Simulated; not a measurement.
# Ru2As4, BLYP with spin-orbit coupling: a self-consistent calculation at fixed positions

Program: an electronic-structure code (development build), plane waves with its own PAW datasets. The cell is a known structure type with other elements put in, at an estimated volume. It was generated, and needn't be a real material.

## Input

Lengths are in Å, energies in eV and positions fractional. Keys for the starting density, mixing and convergence are left out.

```yaml
crystal:
  lattice:
    - [4.902463, 0.0, 0.0]
    - [0.0, 5.970595, 0.0]
    - [0.0, 0.0, 3.65145]
  atoms:
    - { symbol: Ru, position: [0.0, 0.0, 0.0] }
    - { symbol: Ru, position: [0.5, 0.5, 0.5] }
    - { symbol: As, position: [0.2017, 0.3691, 0.0] }
    - { symbol: As, position: [0.7983, 0.6309, 0.0] }
    - { symbol: As, position: [0.7017, 0.1309, 0.5] }
    - { symbol: As, position: [0.2983, 0.8691, 0.5] }
kpoints:
  mp_grid: { grid: [4, 3, 5], shift: [0.5, 0.0, 0.0] }
magnetization:
  noncollinear: true
  spin_orbit: true
scf:
  occupations: { method: fermi_dirac, width: 0.0376 }
hamiltonian:
  pseudopotentials: { kind: paw_fr }
  xc: blyp
basis:
  ecutwfc: 420
```

## Result

- Free energy: -31255.6045 eV per cell, -5209.2674 eV per atom (its zero depends on the PAW datasets)
- Energy extrapolated to zero smearing: -31255.5881 eV per cell
- Valence electrons: 92
- k-points at the start of the run: 12
- Spin: spinor wavefunctions, with every site's spin moment under 0.01 μB

Electrons near each atom are the smooth valence density's integral over a sphere (radii in Å: Ru 1.40, As 1.40). The spheres may overlap, only waves up to 11 Å⁻¹ are summed, and the values aren't ionic charges.

| Atom | Electrons |
|---|---|
| Ru 1 | 15.50 |
| Ru 2 | 15.50 |
| As 3 | 14.29 |
| As 4 | 14.29 |
| As 5 | 14.29 |
| As 6 | 14.29 |

Long-wave Fourier components of the smooth valence density, as its integral over the cell times exp(-iG·r), in electrons:

| h k l | d, Å | Re | Im |
|---|---|---|---|
| 1 1 0 | 3.789 | 13.8 | 0.00 |
| 1 -1 0 | 3.789 | 13.8 | 0.00 |
| 0 1 1 | 3.115 | -7.89 | 0.00 |
| 0 1 -1 | 3.115 | -7.89 | 0.00 |
| 0 2 0 | 2.985 | 16.3 | 0.00 |
| 1 0 1 | 2.928 | 30.8 | 0.00 |
| 1 0 -1 | 2.928 | 30.8 | 0.00 |
| 1 1 1 | 2.629 | -25.5 | 0.00 |
| 1 1 -1 | 2.629 | -25.5 | 0.00 |
| 1 -1 1 | 2.629 | 25.5 | 0.00 |
| 1 -1 -1 | 2.629 | 25.5 | 0.00 |
| 1 2 0 | 2.550 | 34.0 | 0.00 |
| 1 -2 0 | 2.550 | -34.0 | 0.00 |
| 2 0 0 | 2.451 | -12.9 | 0.00 |

This state isn't known to be the ground state.
